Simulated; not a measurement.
# Si4Rb2, PBE: a self-consistent calculation at fixed positions

Program: an electronic-structure code (development build), plane waves with its own PAW datasets. The cell is a known structure type with other elements put in, then strained and with its atoms displaced. It was generated, and needn't be a real material.

## Input

Lengths are in Å, energies in eV and positions fractional. Keys for the starting density, mixing and convergence are left out.

```yaml
crystal:
  lattice:
    - [4.338039, 0.004006, 0.023472]
    - [2.161363, -8.395299, -0.050718]
    - [-0.02303, -0.032058, -4.298053]
  atoms:
    - { symbol: Si, position: [0.43233, 0.143304, 0.734162] }
    - { symbol: Si, position: [0.543316, 0.901779, 0.256076] }
    - { symbol: Si, position: [0.753248, 0.51852, 0.74247] }
    - { symbol: Si, position: [0.229615, 0.482487, 0.256138] }
    - { symbol: Rb, position: [0.109337, 0.80831, 0.716441] }
    - { symbol: Rb, position: [0.895435, 0.213578, 0.239434] }
kpoints:
  mp_grid: { grid: [4, 2, 4], shift: [0.5, 0.0, 0.0] }
magnetization:
  spin_polarized: false
scf:
  occupations: { method: fermi_dirac }
  lower_state_search: "off"
hamiltonian:
  pseudopotentials: { kind: paw }
  xc: pbe
basis:
  ecutwfc: 420
```

## Result

- Free energy: -9070.9964 eV per cell, -1511.8327 eV per atom (its zero depends on the PAW datasets)
- Energy extrapolated to zero smearing: -9070.8953 eV per cell
- Valence electrons: 34
- k-points at the start of the run: 16
- Spin: not polarised

Electrons near each atom are the smooth valence density's integral over a sphere (radii in Å: Si 1.40, Rb 1.40). The spheres may overlap, only waves up to 11 Å⁻¹ are summed, and the values aren't ionic charges.

| Atom | Electrons |
|---|---|
| Si 1 | 2.88 |
| Si 2 | 2.89 |
| Si 3 | 2.76 |
| Si 4 | 2.77 |
| Rb 5 | 7.57 |
| Rb 6 | 7.60 |

Long-wave Fourier components of the smooth valence density, as its integral over the cell times exp(-iG·r), in electrons:

| h k l | d, Å | Re | Im |
|---|---|---|---|
| 0 1 0 | 8.397 | 2.80 | -1.01 |
| 0 0 1 | 4.298 | -1.32 | -0.16 |
| 1 0 0 | 4.202 | 5.46 | -0.41 |
| 0 2 0 | 4.198 | -5.34 | 1.24 |
| 1 1 0 | 4.198 | 4.96 | -0.61 |
| 0 1 1 | 3.849 | -8.46 | -1.02 |
| 0 1 -1 | 3.803 | 7.74 | -1.59 |
| 1 -1 0 | 3.432 | -4.70 | -0.48 |
| 1 2 0 | 3.426 | -3.11 | 0.71 |
| 1 0 -1 | 3.026 | -4.29 | 0.93 |
| 0 2 1 | 3.026 | -1.92 | -0.51 |
| 1 1 -1 | 3.013 | 3.25 | -1.13 |
| 1 1 1 | 2.993 | -4.01 | -0.15 |
| 1 0 1 | 2.983 | 3.61 | 0.56 |

This state isn't known to be the ground state.
